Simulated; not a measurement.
# Cu4Ca2S4, a composed functional: a self-consistent calculation at fixed positions

Program: an electronic-structure code (development build), plane waves with its own PAW datasets. The cell is strained, with displaced atoms. It was generated, and needn't be a real material.

## Input

Lengths are in Å, energies in eV and positions fractional. Keys for the starting density, mixing and convergence are left out.

```yaml
crystal:
  lattice:
    - [5.897602, 3.383095, 0.144459]
    - [-2.000466, 3.443021, 0.072931]
    - [0.059211, 0.173607, 6.705698]
  atoms:
    - { symbol: Cu, position: [0.149588, 0.4987, 0.386352] }
    - { symbol: Cu, position: [0.65108, 0.990321, 0.372118] }
    - { symbol: Cu, position: [0.330046, 0.001734, 0.642659] }
    - { symbol: Cu, position: [0.827113, 0.496033, 0.632789] }
    - { symbol: Ca, position: [0.013328, 0.026647, 0.011083] }
    - { symbol: Ca, position: [0.489816, 0.509366, 0.998658] }
    - { symbol: S, position: [0.163013, 0.470015, 0.745504] }
    - { symbol: S, position: [0.660569, 0.99719, 0.745445] }
    - { symbol: S, position: [0.317768, 0.003031, 0.25002] }
    - { symbol: S, position: [0.841313, 0.499705, 0.257625] }
kpoints:
  mp_grid: { grid: [3, 5, 3], shift: [0.5, 0.5, 0.0] }
magnetization:
  spin_polarized: false
scf:
  occupations: { method: gaussian, width: 0.0198 }
  lower_state_search: "off"
hamiltonian:
  pseudopotentials: { kind: paw }
  xc: { exchange: r2scan, correlation: pbe }
basis:
  ecutwfc: 500
```

## Result

- Free energy: -33800.3150 eV per cell, -3380.0315 eV per atom (its zero depends on the PAW datasets)
- Energy extrapolated to zero smearing: -33800.3150 eV per cell
- Valence electrons: 120
- k-points at the start of the run: 23
- Spin: not polarised

Electrons near each atom are the smooth valence density's integral over a sphere (radii in Å: Cu 1.40, Ca 1.40, S 1.32). The spheres may overlap, only waves up to 11 Å⁻¹ are summed, and the values aren't ionic charges.

| Atom | Electrons |
|---|---|
| Cu 1 | 18.56 |
| Cu 2 | 18.39 |
| Cu 3 | 18.51 |
| Cu 4 | 18.49 |
| Ca 5 | 8.49 |
| Ca 6 | 8.43 |
| S 7 | 5.54 |
| S 8 | 5.50 |
| S 9 | 5.49 |
| S 10 | 5.50 |

Long-wave Fourier components of the smooth valence density, as its integral over the cell times exp(-iG·r), in electrons:

| h k l | d, Å | Re | Im |
|---|---|---|---|
| 1 0 0 | 6.795 | 0.45 | -1.41 |
| 0 0 1 | 6.698 | -32.5 | 2.10 |
| 1 0 1 | 4.873 | 0.08 | -2.57 |
| 1 0 -1 | 4.673 | -2.15 | -0.12 |
| 0 1 0 | 3.980 | -0.02 | -1.22 |
| 0 1 1 | 3.478 | 3.24 | -1.67 |
| 1 -1 0 | 3.444 | -25.5 | -0.08 |
| 1 1 0 | 3.424 | -28.2 | -5.00 |
| 2 0 0 | 3.397 | -20.6 | -4.17 |
| 0 1 -1 | 3.368 | 0.36 | -0.04 |
| 0 0 2 | 3.349 | -3.78 | -0.52 |
| 1 1 1 | 3.116 | 60.1 | -0.55 |
| 2 0 1 | 3.083 | 0.05 | -1.68 |
| 1 -1 -1 | 3.076 | 5.80 | -0.19 |

This state isn't known to be the ground state.
